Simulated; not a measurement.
# Rb2HgBr6, PBE: a self-consistent calculation at fixed positions

Program: an electronic-structure code (development build), plane waves with its own PAW datasets. The cell is disordered. It was generated, and needn't be a real material.

## Input

Lengths are in Å, energies in eV and positions fractional. Keys for the starting density, mixing and convergence are left out.

```yaml
crystal:
  lattice:
    - [5.941749, 0.377786, 0.205444]
    - [-1.289859, 6.940774, 2.384041]
    - [0.497161, 0.417711, 7.289346]
  atoms:
    - { symbol: Rb, position: [0.32962, 0.093059, 0.71875] }
    - { symbol: Rb, position: [0.752072, 0.683292, 0.851658] }
    - { symbol: Hg, position: [0.974073, 0.065582, 0.372151] }
    - { symbol: Br, position: [0.947481, 0.412566, 0.59839] }
    - { symbol: Br, position: [0.556839, 0.821417, 0.408812] }
    - { symbol: Br, position: [0.196452, 0.81963, 0.208697] }
    - { symbol: Br, position: [0.809601, 0.073438, 0.009521] }
    - { symbol: Br, position: [0.14594, 0.469788, 0.147596] }
    - { symbol: Br, position: [0.626323, 0.482245, 0.343866] }
kpoints:
  mp_grid: { grid: [3, 3, 3], shift: [0.0, 0.5, 0.5] }
magnetization:
  spin_polarized: false
scf:
  occupations: { method: fermi_dirac }
  lower_state_search: "off"
hamiltonian:
  pseudopotentials: { kind: paw }
  xc: pbe
basis:
  ecutwfc: 420
```

## Result

- Free energy: -37050.8142 eV per cell, -4116.7571 eV per atom (its zero depends on the PAW datasets)
- Energy extrapolated to zero smearing: -37050.7010 eV per cell
- Valence electrons: 80
- k-points at the start of the run: 14
- Spin: not polarised

Electrons near each atom are the smooth valence density's integral over a sphere (radii in Å: Rb 1.40, Hg 1.40, Br 1.40). The spheres may overlap, only waves up to 11 Å⁻¹ are summed, and the values aren't ionic charges.

| Atom | Electrons |
|---|---|
| Rb 1 | 7.45 |
| Rb 2 | 7.46 |
| Hg 3 | 18.46 |
| Br 4 | 5.95 |
| Br 5 | 6.00 |
| Br 6 | 6.00 |
| Br 7 | 6.01 |
| Br 8 | 5.98 |
| Br 9 | 5.98 |

Long-wave Fourier components of the smooth valence density, as its integral over the cell times exp(-iG·r), in electrons:

| h k l | d, Å | Re | Im |
|---|---|---|---|
| 0 1 0 | 6.871 | 13.3 | -1.48 |
| 0 0 1 | 6.746 | -11.6 | -15.3 |
| 0 1 1 | 6.089 | -5.17 | 0.38 |
| 1 0 0 | 5.855 | 17.4 | 6.99 |
| 1 -1 0 | 4.833 | 11.6 | 8.06 |
| 1 0 1 | 4.803 | -6.68 | -11.1 |
| 1 1 1 | 4.230 | -5.14 | -11.3 |
| 1 -1 -1 | 4.211 | -18.9 | 1.90 |
| 1 1 0 | 4.157 | 6.34 | -12.4 |
| 1 0 -1 | 4.120 | -2.68 | 9.31 |
| 0 1 -1 | 4.105 | -6.89 | 10.8 |
| 1 -1 1 | 3.697 | 6.03 | -7.17 |
| 0 2 1 | 3.668 | -2.36 | -10.5 |
| 0 1 2 | 3.611 | -3.10 | 10.9 |

This state isn't known to be the ground state.
